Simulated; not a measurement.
# AuRe2, r2SCAN: a self-consistent calculation at fixed positions

Program: an electronic-structure code (development build), plane waves with its own PAW datasets. The cell is a known structure type with other elements put in, at an estimated volume. It was generated, and needn't be a real material.

## Input

Lengths are in Å, energies in eV and positions fractional. Keys for the starting density, mixing and convergence are left out.

```yaml
crystal:
  lattice:
    - [0.0, 3.007394, 3.007394]
    - [3.007394, 0.0, 3.007394]
    - [3.007394, 3.007394, 0.0]
  atoms:
    - { symbol: Au, position: [0.0, 0.0, 0.0] }
    - { symbol: Re, position: [0.25, 0.25, 0.25] }
    - { symbol: Re, position: [0.75, 0.75, 0.75] }
kpoints:
  mp_grid: { grid: [5, 5, 5], shift: [0.0, 0.0, 0.0] }
magnetization:
  spin_polarized: false
scf:
  occupations: { method: cold, width: 0.0487 }
  lower_state_search: "off"
hamiltonian:
  pseudopotentials: { kind: paw }
  xc: r2scan
basis:
  ecutwfc: 500
```

## Result

- Free energy: -34920.0817 eV per cell, -11640.0272 eV per atom (its zero depends on the PAW datasets)
- Energy extrapolated to zero smearing: -34920.0801 eV per cell
- Valence electrons: 49
- k-points at the start of the run: 10
- Spin: not polarised

Electrons near each atom are the smooth valence density's integral over a sphere (radii in Å: Au 1.40, Re 1.40). The spheres may overlap, only waves up to 11 Å⁻¹ are summed, and the values aren't ionic charges.

| Atom | Electrons |
|---|---|
| Au 1 | 18.54 |
| Re 2 | 13.55 |
| Re 3 | 13.55 |

Long-wave Fourier components of the smooth valence density, as its integral over the cell times exp(-iG·r), in electrons:

| h k l | d, Å | Re | Im |
|---|---|---|---|
| 1 1 1 | 3.473 | 13.1 | 0.00 |
| 0 0 1 | 3.473 | 13.1 | 0.00 |
| 0 1 0 | 3.473 | 13.1 | 0.00 |
| 1 0 0 | 3.473 | 13.1 | 0.00 |
| 0 1 1 | 3.007 | -4.70 | 0.00 |
| 1 0 1 | 3.007 | -4.70 | 0.00 |
| 1 1 0 | 3.007 | -4.70 | 0.00 |
| 1 2 1 | 2.127 | 17.8 | 0.00 |
| 2 1 1 | 2.127 | 17.8 | 0.00 |
| 0 1 -1 | 2.127 | 17.8 | 0.00 |
| 1 0 -1 | 2.127 | 17.8 | 0.00 |
| 1 1 2 | 2.127 | 17.8 | 0.00 |
| 1 -1 0 | 2.127 | 17.8 | 0.00 |
| 0 2 1 | 1.813 | 5.70 | 0.00 |

This state isn't known to be the ground state.
